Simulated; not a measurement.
# Au2Se6P2, PBE: a self-consistent calculation at fixed positions

Program: an electronic-structure code (development build), plane waves with its own PAW datasets. The cell is a known structure type with other elements put in, at an estimated volume. It was generated, and needn't be a real material.

## Input

Lengths are in Å, energies in eV and positions fractional. Keys for the starting density, mixing and convergence are left out.

```yaml
crystal:
  lattice:
    - [6.378877, 0.0, 0.0]
    - [-3.189438, 5.524273, 0.0]
    - [0.0, -3.682845, 6.704923]
  atoms:
    - { symbol: Au, position: [0.16788, 0.33576, 0.50364] }
    - { symbol: Au, position: [0.83212, 0.66424, 0.49636] }
    - { symbol: Se, position: [0.41104, 0.15724, 0.24522] }
    - { symbol: Se, position: [0.08798, 0.49902, 0.24522] }
    - { symbol: Se, position: [0.7462, 0.83418, 0.24522] }
    - { symbol: Se, position: [0.58896, 0.84276, 0.75478] }
    - { symbol: Se, position: [0.91202, 0.50098, 0.75478] }
    - { symbol: Se, position: [0.2538, 0.16582, 0.75478] }
    - { symbol: P, position: [0.44516, 0.89032, 0.33548] }
    - { symbol: P, position: [0.55484, 0.10968, 0.66452] }
kpoints:
  mp_grid: { grid: [4, 4, 3], shift: [0.0, 0.0, 0.0] }
magnetization:
  spin_polarized: false
scf:
  occupations: { method: fermi_dirac }
  lower_state_search: "off"
hamiltonian:
  pseudopotentials: { kind: paw }
  xc: pbe
basis:
  ecutwfc: 420
```

## Result

- Free energy: -60624.3260 eV per cell, -6062.4326 eV per atom (its zero depends on the PAW datasets)
- Energy extrapolated to zero smearing: -60624.2154 eV per cell
- Valence electrons: 144
- k-points at the start of the run: 26
- Spin: not polarised

Electrons near each atom are the smooth valence density's integral over a sphere (radii in Å: Au 1.40, Se 1.40, P 1.39). The spheres may overlap, only waves up to 11 Å⁻¹ are summed, and the values aren't ionic charges.

| Atom | Electrons |
|---|---|
| Au 1 | 17.77 |
| Au 2 | 17.77 |
| Se 3 | 15.04 |
| Se 4 | 15.04 |
| Se 5 | 15.04 |
| Se 6 | 15.04 |
| Se 7 | 15.04 |
| Se 8 | 15.04 |
| P 9 | 5.17 |
| P 10 | 5.17 |

Long-wave Fourier components of the smooth valence density, as its integral over the cell times exp(-iG·r), in electrons:

| h k l | d, Å | Re | Im |
|---|---|---|---|
| 0 0 1 | 6.705 | -35.6 | 0.00 |
| 1 0 0 | 5.327 | 8.71 | 0.00 |
| 0 1 -1 | 5.327 | 8.71 | 0.00 |
| 1 -1 0 | 5.327 | 8.71 | 0.00 |
| 0 1 0 | 4.842 | -9.48 | 0.00 |
| 1 0 -1 | 4.842 | -9.48 | 0.00 |
| 1 -1 1 | 4.842 | -9.48 | 0.00 |
| 1 0 1 | 3.719 | -13.4 | 0.00 |
| 1 -1 -1 | 3.719 | -13.4 | 0.00 |
| 0 1 -2 | 3.719 | -13.4 | 0.00 |
| 0 0 2 | 3.353 | -45.5 | 0.00 |
| 1 0 -2 | 3.252 | 14.5 | 0.00 |
| 1 -1 2 | 3.252 | 14.5 | 0.00 |
| 0 1 1 | 3.252 | 14.5 | 0.00 |

This state isn't known to be the ground state.
